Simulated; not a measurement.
# Mn4C4O12, PBE +U: a self-consistent calculation at fixed positions

Program: an electronic-structure code (development build), plane waves with its own PAW datasets. The cell matches entry 1548822 of the Crystallography Open Database, at 1.048 times its volume per atom.

## Input

Lengths are in Å, energies in eV and positions fractional. Keys for the starting density, mixing and convergence are left out.

```yaml
crystal:
  lattice:
    - [4.84783155, 2.79890413, 10.59149119]
    - [-2.42391578, 1.39945206, 5.29574559]
    - [0.0, -2.79889397, 5.29574559]
  atoms:
    - { symbol: Mn, position: [0.0, 0.0, 0.0] }
    - { symbol: Mn, position: [0.5, 0.0, 0.0] }
    - { symbol: Mn, position: [0.25, 0.5, 0.5] }
    - { symbol: Mn, position: [0.75, 0.5, 0.5] }
    - { symbol: C, position: [0.125, 0.25, 0.25] }
    - { symbol: C, position: [0.625, 0.25, 0.25] }
    - { symbol: C, position: [0.375, 0.75, 0.75] }
    - { symbol: C, position: [0.875, 0.75, 0.75] }
    - { symbol: O, position: [0.25975, 0.9805, 0.25] }
    - { symbol: O, position: [0.75975, 0.9805, 0.25] }
    - { symbol: O, position: [0.125, 0.5195, 0.9805] }
    - { symbol: O, position: [0.625, 0.5195, 0.9805] }
    - { symbol: O, position: [0.49025, 0.25, 0.5195] }
    - { symbol: O, position: [0.99025, 0.25, 0.5195] }
    - { symbol: O, position: [0.24025, 0.0195, 0.75] }
    - { symbol: O, position: [0.74025, 0.0195, 0.75] }
    - { symbol: O, position: [0.375, 0.4805, 0.0195] }
    - { symbol: O, position: [0.875, 0.4805, 0.0195] }
    - { symbol: O, position: [0.00975, 0.75, 0.4805] }
    - { symbol: O, position: [0.50975, 0.75, 0.4805] }
kpoints:
  mp_grid: { grid: [3, 5, 5], shift: [0.0, 0.5, 0.5] }
magnetization:
  spin_polarized: true
scf:
  occupations: { method: fermi_dirac }
hamiltonian:
  pseudopotentials: { kind: paw }
  xc: pbe
  hubbard:
    projectors: all-electron-ortho-atomic
    sites: [{ species: Mn, l: d, u_eff: 4.54 }]
basis:
  ecutwfc: 420
```

## Result

- Free energy: -23404.8166 eV per cell, -1170.2408 eV per atom (its zero depends on the PAW datasets)
- Energy extrapolated to zero smearing: -23404.8166 eV per cell
- Valence electrons: 148
- k-points at the start of the run: 38 (the crystal's symmetry wasn't imposed)
- Spin: collinear
- Total spin moment of the cell: about 0.0 μB

Electrons near each atom are the smooth valence density's integral over a sphere (radii in Å: Mn 1.40, C 1.06, O 0.95). The spheres may overlap, only waves up to 11 Å⁻¹ are summed, and the values aren't ionic charges. The spin moments are the program's own, from other spheres that don't overlap.

| Atom | Electrons | Spin moment, μB |
|---|---|---|
| Mn 1 | 13.89 | -4.33 |
| Mn 2 | 13.89 | -4.33 |
| Mn 3 | 13.89 | 4.33 |
| Mn 4 | 13.89 | 4.33 |
| C 5 | 5.72 | 0.00 |
| C 6 | 5.72 | 0.00 |
| C 7 | 5.72 | 0.00 |
| C 8 | 5.72 | 0.00 |
| O 9 | 5.94 | 0.00 |
| O 10 | 5.94 | 0.00 |
| O 11 | 5.94 | 0.00 |
| O 12 | 5.94 | 0.00 |
| O 13 | 5.94 | 0.00 |
| O 14 | 5.94 | 0.00 |
| O 15 | 5.94 | 0.00 |
| O 16 | 5.94 | 0.00 |
| O 17 | 5.94 | 0.00 |
| O 18 | 5.94 | 0.00 |
| O 19 | 5.94 | 0.00 |
| O 20 | 5.94 | 0.00 |

Long-wave Fourier components of the smooth valence density, as its integral over the cell times exp(-iG·r), in electrons:

| h k l | d, Å | Re | Im |
|---|---|---|---|
| 2 1 0 | 3.712 | 20.9 | 0.00 |
| 2 0 1 | 3.712 | 20.9 | 0.00 |
| 0 1 1 | 3.712 | 20.9 | 0.00 |
| 4 1 1 | 2.885 | 60.9 | 0.00 |
| 2 2 1 | 2.885 | 60.9 | 0.00 |
| 2 1 2 | 2.885 | 60.9 | 0.00 |
| 4 2 2 | 2.648 | -18.0 | 0.00 |
| 2 0 -1 | 2.424 | 23.4 | 0.00 |
| 0 1 -1 | 2.424 | 23.4 | 0.00 |
| 2 -1 0 | 2.424 | 23.4 | 0.00 |
| 4 1 0 | 2.204 | 30.6 | 0.00 |
| 2 2 0 | 2.204 | -30.6 | 0.00 |
| 4 0 1 | 2.204 | -30.6 | 0.00 |
| 0 2 1 | 2.204 | 30.6 | 0.00 |

This state isn't known to be the ground state.
